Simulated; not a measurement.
# Fe4I8, PBE: a self-consistent calculation at fixed positions

Program: an electronic-structure code (development build), plane waves with its own PAW datasets. The cell is strained, with displaced atoms. It was generated, and needn't be a real material.

## Input

Lengths are in Å, energies in eV and positions fractional. Keys for the starting density, mixing and convergence are left out.

```yaml
crystal:
  lattice:
    - [3.944176, 6.832101, -0.122383]
    - [-4.033392, 6.88361, 0.170983]
    - [-0.245077, 0.023441, 6.666613]
  atoms:
    - { symbol: Fe, position: [0.009133, 0.994532, 0.993674] }
    - { symbol: Fe, position: [0.007825, 0.499762, 0.006716] }
    - { symbol: Fe, position: [0.502545, 0.000245, 0.013214] }
    - { symbol: Fe, position: [0.506613, 0.513829, 0.009205] }
    - { symbol: I, position: [0.158893, 0.161011, 0.23199] }
    - { symbol: I, position: [0.149631, 0.685513, 0.246415] }
    - { symbol: I, position: [0.667593, 0.180917, 0.255925] }
    - { symbol: I, position: [0.677662, 0.655578, 0.253814] }
    - { symbol: I, position: [0.335306, 0.331933, 0.755909] }
    - { symbol: I, position: [0.334925, 0.839902, 0.748268] }
    - { symbol: I, position: [0.842739, 0.330694, 0.747798] }
    - { symbol: I, position: [0.838663, 0.816096, 0.748881] }
kpoints:
  mp_grid: { grid: [3, 3, 3], shift: [0.0, 0.5, 0.0] }
magnetization:
  spin_polarized: false
scf:
  occupations: { method: fermi_dirac }
  lower_state_search: "off"
hamiltonian:
  pseudopotentials: { kind: paw }
  xc: pbe
basis:
  ecutwfc: 420
```

## Result

- Free energy: -78021.7081 eV per cell, -6501.8090 eV per atom (its zero depends on the PAW datasets)
- Energy extrapolated to zero smearing: -78021.4503 eV per cell
- Valence electrons: 200
- k-points at the start of the run: 14
- Spin: not polarised

Electrons near each atom are the smooth valence density's integral over a sphere (radii in Å: Fe 1.40, I 1.40). The spheres may overlap, only waves up to 11 Å⁻¹ are summed, and the values aren't ionic charges.

| Atom | Electrons |
|---|---|
| Fe 1 | 15.27 |
| Fe 2 | 15.27 |
| Fe 3 | 15.16 |
| Fe 4 | 15.19 |
| I 5 | 15.06 |
| I 6 | 15.06 |
| I 7 | 15.04 |
| I 8 | 15.06 |
| I 9 | 15.04 |
| I 10 | 15.05 |
| I 11 | 15.04 |
| I 12 | 15.06 |

Long-wave Fourier components of the smooth valence density, as its integral over the cell times exp(-iG·r), in electrons:

| h k l | d, Å | Re | Im |
|---|---|---|---|
| 0 1 0 | 6.923 | -0.58 | 1.86 |
| 1 1 0 | 6.857 | 0.24 | -3.96 |
| 1 0 0 | 6.848 | 3.86 | 0.52 |
| 0 0 1 | 6.653 | 60.3 | -1.97 |
| 0 1 1 | 4.966 | 0.23 | 0.65 |
| 1 0 -1 | 4.921 | -1.13 | -3.63 |
| 1 1 1 | 4.790 | -1.19 | -4.51 |
| 1 1 -1 | 4.760 | -0.91 | 0.92 |
| 0 1 -1 | 4.644 | 0.57 | 0.01 |
| 1 0 1 | 4.635 | 3.28 | -3.31 |
| 1 2 0 | 3.986 | 0.41 | -1.71 |
| 1 -1 0 | 3.981 | 0.10 | -6.57 |
| 2 1 0 | 3.943 | 0.26 | 0.73 |
| 1 -1 -1 | 3.532 | 5.26 | -0.87 |

This state isn't known to be the ground state.
